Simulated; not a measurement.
# O6Au7Ir, a composed functional: a self-consistent calculation at fixed positions

Program: an electronic-structure code (development build), plane waves with its own PAW datasets. The cell is a known structure type with other elements put in, at an estimated volume. It was generated, and needn't be a real material.

## Input

Lengths are in Å, energies in eV and positions fractional. Keys for the starting density, mixing and convergence are left out.

```yaml
crystal:
  lattice:
    - [0.0, 4.90280809, 4.90280809]
    - [4.90280809, 0.0, 4.90280809]
    - [4.90280809, 4.90280809, 0.0]
  atoms:
    - { symbol: O, position: [0.25, 0.25, 0.25] }
    - { symbol: Au, position: [0.5, 0.0, 0.0] }
    - { symbol: Au, position: [0.5, 0.0, 0.5] }
    - { symbol: Au, position: [0.0, 0.5, 0.5] }
    - { symbol: Au, position: [0.0, 0.5, 0.0] }
    - { symbol: Au, position: [0.5, 0.5, 0.0] }
    - { symbol: Au, position: [0.0, 0.0, 0.5] }
    - { symbol: O, position: [0.75, 0.75, 0.75] }
    - { symbol: Au, position: [0.5, 0.5, 0.5] }
    - { symbol: O, position: [0.125, 0.125, 0.125] }
    - { symbol: O, position: [0.625, 0.125, 0.125] }
    - { symbol: O, position: [0.125, 0.125, 0.625] }
    - { symbol: O, position: [0.125, 0.625, 0.125] }
    - { symbol: Ir, position: [0.0, 0.0, 0.0] }
kpoints:
  mp_grid: { grid: [3, 3, 3], shift: [0.0, 0.0, 0.0] }
magnetization:
  spin_polarized: false
scf:
  occupations: { method: methfessel_paxton, width: 0.0936 }
  lower_state_search: "off"
hamiltonian:
  pseudopotentials: { kind: paw }
  xc: { exchange: r2scan, correlation: pbe }
basis:
  ecutwfc: 500
```

## Result

- Free energy: -107461.9066 eV per cell, -7675.8505 eV per atom (its zero depends on the PAW datasets)
- Energy extrapolated to zero smearing: -107461.9009 eV per cell
- Valence electrons: 186
- k-points at the start of the run: 4
- Spin: not polarised

Electrons near each atom are the smooth valence density's integral over a sphere (radii in Å: O 0.95, Au 1.40, Ir 1.40). The spheres may overlap, only waves up to 11 Å⁻¹ are summed, and the values aren't ionic charges.

| Atom | Electrons |
|---|---|
| O 1 | 5.51 |
| Au 2 | 17.72 |
| Au 3 | 17.72 |
| Au 4 | 17.72 |
| Au 5 | 17.72 |
| Au 6 | 17.72 |
| Au 7 | 17.72 |
| O 8 | 5.46 |
| Au 9 | 17.56 |
| O 10 | 5.62 |
| O 11 | 5.62 |
| O 12 | 5.62 |
| O 13 | 5.62 |
| Ir 14 | 15.63 |

Long-wave Fourier components of the smooth valence density, as its integral over the cell times exp(-iG·r), in electrons:

| h k l | d, Å | Re | Im |
|---|---|---|---|
| 0 1 0 | 5.661 | 5.57 | -7.71 |
| 1 0 0 | 5.661 | 5.57 | -7.71 |
| 0 0 1 | 5.661 | 5.57 | -7.71 |
| 1 1 1 | 5.661 | 5.57 | 7.71 |
| 0 1 1 | 4.903 | -12.7 | 0.00 |
| 1 0 1 | 4.903 | -12.7 | 0.00 |
| 1 1 0 | 4.903 | -12.7 | 0.00 |
| 1 1 2 | 3.467 | 7.58 | 0.00 |
| 1 2 1 | 3.467 | 7.58 | 0.00 |
| 1 -1 0 | 3.467 | 7.58 | 0.00 |
| 2 1 1 | 3.467 | 7.58 | 0.00 |
| 0 1 -1 | 3.467 | 7.58 | 0.00 |
| 1 0 -1 | 3.467 | 7.58 | 0.00 |
| 0 2 1 | 2.957 | -7.95 | -6.13 |

This state isn't known to be the ground state.
